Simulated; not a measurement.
# Ca4Ge2H2, revPBE: a self-consistent calculation at fixed positions

Program: an electronic-structure code (development build), plane waves with its own PAW datasets. The cell is a known structure type with other elements put in, then strained and with its atoms displaced. It was generated, and needn't be a real material.

## Input

Lengths are in Å, energies in eV and positions fractional. Keys for the starting density, mixing and convergence are left out.

```yaml
crystal:
  lattice:
    - [4.228321, 0.061757, -0.044411]
    - [0.061757, 4.104196, -0.082454]
    - [-0.086164, -0.159974, 7.971574]
  atoms:
    - { symbol: Ca, position: [0.302404, 0.255374, 0.169407] }
    - { symbol: Ca, position: [0.779818, 0.706008, 0.834908] }
    - { symbol: Ca, position: [0.799716, 0.188638, 0.520437] }
    - { symbol: Ca, position: [0.196286, 0.758368, 0.503391] }
    - { symbol: Ge, position: [0.238318, 0.205552, 0.657758] }
    - { symbol: Ge, position: [0.772496, 0.728103, 0.375328] }
    - { symbol: H, position: [0.735086, 0.262492, 0.019087] }
    - { symbol: H, position: [0.279079, 0.749883, 0.002406] }
kpoints:
  mp_grid: { grid: [4, 5, 3], shift: [0.5, 0.0, 0.5] }
magnetization:
  spin_polarized: false
scf:
  occupations: { method: fermi_dirac }
  lower_state_search: "off"
hamiltonian:
  pseudopotentials: { kind: paw }
  xc: revpbe
basis:
  ecutwfc: 420
```

## Result

- Free energy: -15900.1777 eV per cell, -1987.5222 eV per atom (its zero depends on the PAW datasets)
- Energy extrapolated to zero smearing: -15900.1270 eV per cell
- Valence electrons: 70
- k-points at the start of the run: 30
- Spin: not polarised

Electrons near each atom are the smooth valence density's integral over a sphere (radii in Å: Ca 1.40, Ge 1.40, H 0.66). The spheres may overlap, only waves up to 11 Å⁻¹ are summed, and the values aren't ionic charges.

| Atom | Electrons |
|---|---|
| Ca 1 | 8.41 |
| Ca 2 | 8.43 |
| Ca 3 | 9.73 |
| Ca 4 | 9.81 |
| Ge 5 | 13.63 |
| Ge 6 | 13.74 |
| H 7 | 0.64 |
| H 8 | 0.63 |

Long-wave Fourier components of the smooth valence density, as its integral over the cell times exp(-iG·r), in electrons:

| h k l | d, Å | Re | Im |
|---|---|---|---|
| 0 0 1 | 7.965 | -23.7 | 2.84 |
| 1 0 0 | 4.226 | 5.95 | 0.26 |
| 0 1 0 | 4.100 | 2.49 | 0.61 |
| 0 0 2 | 3.983 | 4.26 | -1.23 |
| 1 0 -1 | 3.765 | -11.7 | -4.27 |
| 0 1 -1 | 3.706 | -10.3 | -4.97 |
| 1 0 1 | 3.702 | -1.38 | 1.40 |
| 0 1 1 | 3.588 | 1.23 | 0.17 |
| 1 1 0 | 2.986 | -16.9 | 0.05 |
| 1 0 -2 | 2.929 | 29.5 | 1.27 |
| 0 1 -2 | 2.915 | 30.4 | 10.1 |
| 1 -1 0 | 2.901 | 17.6 | -7.13 |
| 1 0 2 | 2.869 | -22.5 | 6.43 |
| 1 1 -1 | 2.837 | -7.40 | 0.64 |

This state isn't known to be the ground state.
